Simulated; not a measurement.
# H2SeBa2Si2Zn2, revPBE: a self-consistent calculation at fixed positions

Program: an electronic-structure code (development build), plane waves with its own PAW datasets. The cell is a stack of two films. It was generated, and needn't be a real material.

## Input

Lengths are in Å, energies in eV and positions fractional. Keys for the starting density, mixing and convergence are left out.

```yaml
crystal:
  lattice:
    - [4.318205, -0.013255, -0.006812]
    - [2.170581, -3.775228, 0.06695]
    - [-0.02131, -0.25416, 13.48192]
  atoms:
    - { symbol: H, position: [0.507495, 0.353221, 0.186778] }
    - { symbol: H, position: [0.891337, 0.714938, 0.065465] }
    - { symbol: Se, position: [0.236119, 0.949077, 0.117613] }
    - { symbol: Ba, position: [0.129775, 0.870511, 0.536333] }
    - { symbol: Ba, position: [0.164234, 0.869903, 0.916047] }
    - { symbol: Si, position: [0.501041, 0.22316, 0.723008] }
    - { symbol: Si, position: [0.797617, 0.593066, 0.340564] }
    - { symbol: Zn, position: [0.568398, 0.201068, 0.348116] }
    - { symbol: Zn, position: [0.799981, 0.554783, 0.713066] }
kpoints:
  mp_grid: { grid: [5, 5, 2], shift: [0.5, 0.0, 0.0] }
magnetization:
  spin_polarized: false
scf:
  occupations: { method: gaussian, width: 0.0889 }
  lower_state_search: "off"
hamiltonian:
  pseudopotentials: { kind: paw }
  xc: revpbe
basis:
  ecutwfc: 420
```

## Result

- Free energy: -25337.6027 eV per cell, -2815.2892 eV per atom (its zero depends on the PAW datasets)
- Energy extrapolated to zero smearing: -25337.5906 eV per cell
- Valence electrons: 70
- k-points at the start of the run: 26
- Spin: not polarised

Electrons near each atom are the smooth valence density's integral over a sphere (radii in Å: H 0.66, Se 1.40, Ba 1.40, Si 1.40, Zn 1.40). The spheres may overlap, only waves up to 11 Å⁻¹ are summed, and the values aren't ionic charges.

| Atom | Electrons |
|---|---|
| H 1 | 0.46 |
| H 2 | 0.51 |
| Se 3 | 14.76 |
| Ba 4 | 7.38 |
| Ba 5 | 7.44 |
| Si 6 | 3.23 |
| Si 7 | 3.05 |
| Zn 8 | 11.34 |
| Zn 9 | 11.33 |

Long-wave Fourier components of the smooth valence density, as its integral over the cell times exp(-iG·r), in electrons:

| h k l | d, Å | Re | Im |
|---|---|---|---|
| 0 0 1 | 13.475 | -0.33 | -2.66 |
| 0 0 2 | 6.737 | -5.83 | -5.50 |
| 0 0 3 | 4.492 | 6.48 | -14.7 |
| 0 1 0 | 3.767 | 10.7 | 4.53 |
| 1 1 0 | 3.756 | 8.14 | -8.70 |
| 1 0 0 | 3.736 | -0.22 | -4.95 |
| 0 1 1 | 3.663 | 1.08 | -7.11 |
| 1 1 1 | 3.633 | 9.68 | -17.6 |
| 1 0 -1 | 3.620 | 13.6 | -22.9 |
| 1 1 -1 | 3.604 | -1.77 | -6.01 |
| 0 1 -1 | 3.593 | 16.8 | 21.4 |
| 1 0 1 | 3.581 | -4.96 | -4.62 |
| 0 0 4 | 3.369 | -12.6 | -0.63 |
| 0 1 2 | 3.341 | 22.6 | 2.48 |

This state isn't known to be the ground state.
